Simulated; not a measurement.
# Ni2Sc2, LDA +U with spin-orbit coupling: a self-consistent calculation at fixed positions

Program: an electronic-structure code (development build), plane waves with its own PAW datasets. The cell is strained, with displaced atoms. It was generated, and needn't be a real material.

## Input

Lengths are in Å, energies in eV and positions fractional. Keys for the starting density, mixing and convergence are left out.

```yaml
crystal:
  lattice:
    - [3.057729, 0.052729, -3.021678]
    - [0.022193, 3.048937, -0.030536]
    - [3.107661, -0.008343, 3.07161]
  atoms:
    - { symbol: Ni, position: [0.009137, 0.037875, 0.003185], spin: 2, spin_axis: [0.71122, -0.00191, 0.70297] }
    - { symbol: Ni, position: [0.523205, 0.055228, 0.452769], spin: 2, spin_axis: [0.71122, -0.00191, 0.70297] }
    - { symbol: Sc, position: [0.005996, 0.540432, 0.499146] }
    - { symbol: Sc, position: [0.532577, 0.433927, 0.987593] }
kpoints:
  mp_grid: { grid: [4, 6, 4], shift: [0.0, 0.5, 0.5] }
magnetization:
  noncollinear: true
  spin_orbit: true
scf:
  occupations: { method: fermi_dirac }
hamiltonian:
  pseudopotentials: { kind: paw_fr }
  xc: lda
  hubbard:
    projectors: all-electron-ortho-atomic
    sites: [{ species: Ni, l: d, u_eff: 2.3 }]
basis:
  ecutwfc: 420
```

## Result

- Free energy: -15725.0440 eV per cell, -3931.2610 eV per atom (its zero depends on the PAW datasets)
- Energy extrapolated to zero smearing: -15724.9983 eV per cell
- Valence electrons: 58
- k-points at the start of the run: 96
- Spin: spinor wavefunctions, with every site's spin moment under 0.01 μB

Electrons near each atom are the smooth valence density's integral over a sphere (radii in Å: Ni 1.38, Sc 1.40). The spheres may overlap, only waves up to 11 Å⁻¹ are summed, and the values aren't ionic charges.

| Atom | Electrons |
|---|---|
| Ni 1 | 17.90 |
| Ni 2 | 17.91 |
| Sc 3 | 9.88 |
| Sc 4 | 9.96 |

Eigenvalues of the Hubbard occupation matrices (spin and orbital together):

- Ni 1 3d: 0.86 0.86 0.87 0.87 0.91 0.91 0.92 0.92 0.92 0.92
- Ni 2 3d: 0.87 0.87 0.87 0.87 0.91 0.91 0.92 0.92 0.92 0.92

Long-wave Fourier components of the smooth valence density, as the integral over the cell of the density times exp(-iG·r), in electrons:

| h k l | d, Å | Re | Im |
|---|---|---|---|
| 0 0 1 | 4.369 | 0.66 | -4.32 |
| 1 0 0 | 4.298 | 0.30 | 2.74 |
| 1 0 1 | 3.082 | 14.6 | 2.06 |
| 0 1 0 | 3.048 | 14.3 | -8.98 |
| 1 0 -1 | 3.046 | 13.7 | -4.36 |
| 1 1 0 | 2.516 | 1.07 | 4.95 |
| 0 1 -1 | 2.505 | 2.29 | 1.59 |
| 0 1 1 | 2.495 | 0.06 | -6.35 |
| 1 -1 0 | 2.458 | -0.79 | -4.41 |
| 0 0 2 | 2.185 | 29.6 | 6.59 |
| 1 1 1 | 2.183 | 30.4 | -5.66 |
| 1 1 -1 | 2.177 | 27.5 | -11.7 |
| 1 -1 1 | 2.151 | 28.9 | 5.77 |
| 2 0 0 | 2.149 | 30.2 | -6.56 |

This state isn't known to be the ground state.
